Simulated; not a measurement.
# F6NaZn2Rh, a composed functional: a self-consistent calculation at fixed positions

Program: an electronic-structure code (development build), plane waves with its own PAW datasets. The cell is a known structure type with other elements put in, at an estimated volume. It was generated, and needn't be a real material.

## Input

Lengths are in Å, energies in eV and positions fractional. Keys for the starting density, mixing and convergence are left out.

```yaml
crystal:
  lattice:
    - [0.0, 3.978288, 3.978288]
    - [3.978288, 0.0, 3.978288]
    - [3.978288, 3.978288, 0.0]
  atoms:
    - { symbol: F, position: [0.767, 0.233, 0.233] }
    - { symbol: F, position: [0.233, 0.767, 0.233] }
    - { symbol: F, position: [0.233, 0.767, 0.767] }
    - { symbol: F, position: [0.767, 0.233, 0.767] }
    - { symbol: F, position: [0.233, 0.233, 0.767] }
    - { symbol: F, position: [0.767, 0.767, 0.233] }
    - { symbol: Na, position: [0.5, 0.5, 0.5] }
    - { symbol: Zn, position: [0.25, 0.25, 0.25] }
    - { symbol: Zn, position: [0.75, 0.75, 0.75] }
    - { symbol: Rh, position: [0.0, 0.0, 0.0] }
kpoints:
  mp_grid: { grid: [4, 4, 4], shift: [0.0, 0.0, 0.0] }
magnetization:
  spin_polarized: false
scf:
  occupations: { method: fermi_dirac }
  lower_state_search: "off"
hamiltonian:
  pseudopotentials: { kind: paw }
  xc: { exchange: rpbe, correlation: pbe }
basis:
  ecutwfc: 420
```

## Result

- Free energy: -19407.6994 eV per cell, -1940.7699 eV per atom (its zero depends on the PAW datasets)
- Energy extrapolated to zero smearing: -19407.6348 eV per cell
- Valence electrons: 92
- k-points at the start of the run: 8
- Spin: not polarised

Electrons near each atom are the smooth valence density's integral over a sphere (radii in Å: F 0.96, Na 1.40, Zn 1.40, Rh 1.40). The spheres may overlap, only waves up to 11 Å⁻¹ are summed, and the values aren't ionic charges.

| Atom | Electrons |
|---|---|
| F 1 | 6.77 |
| F 2 | 6.77 |
| F 3 | 6.77 |
| F 4 | 6.77 |
| F 5 | 6.77 |
| F 6 | 6.77 |
| Na 7 | 8.82 |
| Zn 8 | 10.62 |
| Zn 9 | 10.62 |
| Rh 10 | 17.92 |

Long-wave Fourier components of the smooth valence density, as its integral over the cell times exp(-iG·r), in electrons:

| h k l | d, Å | Re | Im |
|---|---|---|---|
| 0 0 1 | 4.594 | 9.87 | 0.00 |
| 0 1 0 | 4.594 | 9.87 | 0.00 |
| 1 0 0 | 4.594 | 9.87 | 0.00 |
| 1 1 1 | 4.594 | 9.87 | 0.00 |
| 0 1 1 | 3.978 | 13.5 | 0.00 |
| 1 0 1 | 3.978 | 13.5 | 0.00 |
| 1 1 0 | 3.978 | 13.5 | 0.00 |
| 0 1 -1 | 2.813 | 22.6 | 0.00 |
| 1 0 -1 | 2.813 | 22.6 | 0.00 |
| 1 1 2 | 2.813 | 22.6 | 0.00 |
| 1 2 1 | 2.813 | 22.6 | 0.00 |
| 1 -1 0 | 2.813 | 22.6 | 0.00 |
| 2 1 1 | 2.813 | 22.6 | 0.00 |
| 0 1 2 | 2.399 | 1.59 | 0.00 |

This state isn't known to be the ground state.
